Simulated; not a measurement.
# RuNb, r2SCAN: a self-consistent calculation at fixed positions

Program: an electronic-structure code (development build), plane waves with its own PAW datasets. The cell matches entry 1523016 of the Crystallography Open Database, at 1.024 times its volume per atom.

## Input

Lengths are in Å, energies in eV and positions fractional. Keys for the starting density, mixing and convergence are left out.

```yaml
crystal:
  lattice:
    - [3.07761234, 0.0, 0.0]
    - [0.0, 3.07761234, 0.0]
    - [0.0, 0.0, 3.43547424]
  atoms:
    - { symbol: Ru, position: [0.5, 0.5, 0.5] }
    - { symbol: Nb, position: [0.0, 0.0, 0.0] }
kpoints:
  mp_grid: { grid: [6, 6, 5], shift: [0.5, 0.5, 0.5] }
magnetization:
  spin_polarized: false
scf:
  occupations: { method: fermi_dirac }
  lower_state_search: "off"
hamiltonian:
  pseudopotentials: { kind: paw }
  xc: r2scan
basis:
  ecutwfc: 500
```

## Result

- Free energy: -10454.8049 eV per cell, -5227.4025 eV per atom (its zero depends on the PAW datasets)
- Energy extrapolated to zero smearing: -10454.7626 eV per cell
- Valence electrons: 29
- k-points at the start of the run: 18
- Spin: not polarised

Electrons near each atom are the smooth valence density's integral over a sphere (radii in Å: Ru 1.40, Nb 1.40). The spheres may overlap, only waves up to 11 Å⁻¹ are summed, and the values aren't ionic charges.

| Atom | Electrons |
|---|---|
| Ru 1 | 15.30 |
| Nb 2 | 11.37 |

Long-wave Fourier components of the smooth valence density, as its integral over the cell times exp(-iG·r), in electrons:

| h k l | d, Å | Re | Im |
|---|---|---|---|
| 0 0 1 | 3.436 | -3.08 | 0.00 |
| 0 1 0 | 3.078 | -2.97 | 0.00 |
| 1 0 0 | 3.078 | -2.97 | 0.00 |
| 0 1 1 | 2.292 | 11.7 | 0.00 |
| 0 1 -1 | 2.292 | 11.7 | 0.00 |
| 1 0 1 | 2.292 | 11.7 | 0.00 |
| 1 0 -1 | 2.292 | 11.7 | 0.00 |
| 1 1 0 | 2.176 | 10.8 | 0.00 |
| 1 -1 0 | 2.176 | 10.8 | 0.00 |
| 1 1 1 | 1.838 | -1.79 | 0.00 |
| 1 1 -1 | 1.838 | -1.79 | 0.00 |
| 1 -1 1 | 1.838 | -1.79 | 0.00 |
| 1 -1 -1 | 1.838 | -1.79 | 0.00 |
| 0 0 2 | 1.718 | 6.86 | 0.00 |

This state isn't known to be the ground state.
